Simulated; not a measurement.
# NiTe, PBE: a self-consistent calculation at fixed positions

Program: an electronic-structure code (development build), plane waves with its own PAW datasets. The cell is a known structure type with other elements put in, at an estimated volume. It was generated, and needn't be a real material.

## Input

Lengths are in Å, energies in eV and positions fractional. Keys for the starting density, mixing and convergence are left out.

```yaml
crystal:
  lattice:
    - [0.0, 3.03418674, 3.03418674]
    - [3.03418674, 0.0, 3.03418674]
    - [3.03418674, 3.03418674, 0.0]
  atoms:
    - { symbol: Ni, position: [0.0, 0.0, 0.0], spin: 2.0 }
    - { symbol: Te, position: [0.25, 0.25, 0.25] }
kpoints:
  mp_grid: { grid: [5, 5, 5], shift: [0.0, 0.0, 0.0] }
magnetization:
  spin_polarized: true
scf:
  occupations: { method: gaussian, width: 0.0132 }
hamiltonian:
  pseudopotentials: { kind: paw }
  xc: pbe
basis:
  ecutwfc: 420
```

## Result

- Free energy: -12819.5044 eV per cell, -6409.7522 eV per atom (its zero depends on the PAW datasets)
- Energy extrapolated to zero smearing: -12819.5041 eV per cell
- Valence electrons: 34
- k-points at the start of the run: 10
- Spin: collinear
- Total spin moment of the cell: about 0.3 μB

Electrons near each atom are the smooth valence density's integral over a sphere (radii in Å: Ni 1.38, Te 1.40). The spheres may overlap, only waves up to 11 Å⁻¹ are summed, and the values aren't ionic charges. The spin moments are the program's own, from other spheres that don't overlap.

| Atom | Electrons | Spin moment, μB |
|---|---|---|
| Ni 1 | 17.36 | 0.25 |
| Te 2 | 14.10 | 0.03 |

Long-wave Fourier components of the smooth valence density, as the integral over the cell of the density times exp(-iG·r), in electrons:

| h k l | d, Å | Re | Im |
|---|---|---|---|
| 0 0 1 | 3.504 | 14.5 | -10.5 |
| 0 1 0 | 3.504 | 14.5 | -10.5 |
| 1 0 0 | 3.504 | 14.5 | -10.5 |
| 1 1 1 | 3.504 | 14.5 | 10.5 |
| 0 1 1 | 3.034 | 4.21 | 0.00 |
| 1 0 1 | 3.034 | 4.21 | 0.00 |
| 1 1 0 | 3.034 | 4.21 | 0.00 |
| 1 2 1 | 2.146 | 17.6 | 0.00 |
| 2 1 1 | 2.146 | 17.6 | 0.00 |
| 0 1 -1 | 2.146 | 17.6 | 0.00 |
| 1 0 -1 | 2.146 | 17.6 | 0.00 |
| 1 1 2 | 2.146 | 17.6 | 0.00 |
| 1 -1 0 | 2.146 | 17.6 | 0.00 |
| 0 1 2 | 1.830 | 9.69 | 5.26 |

This state isn't known to be the ground state.
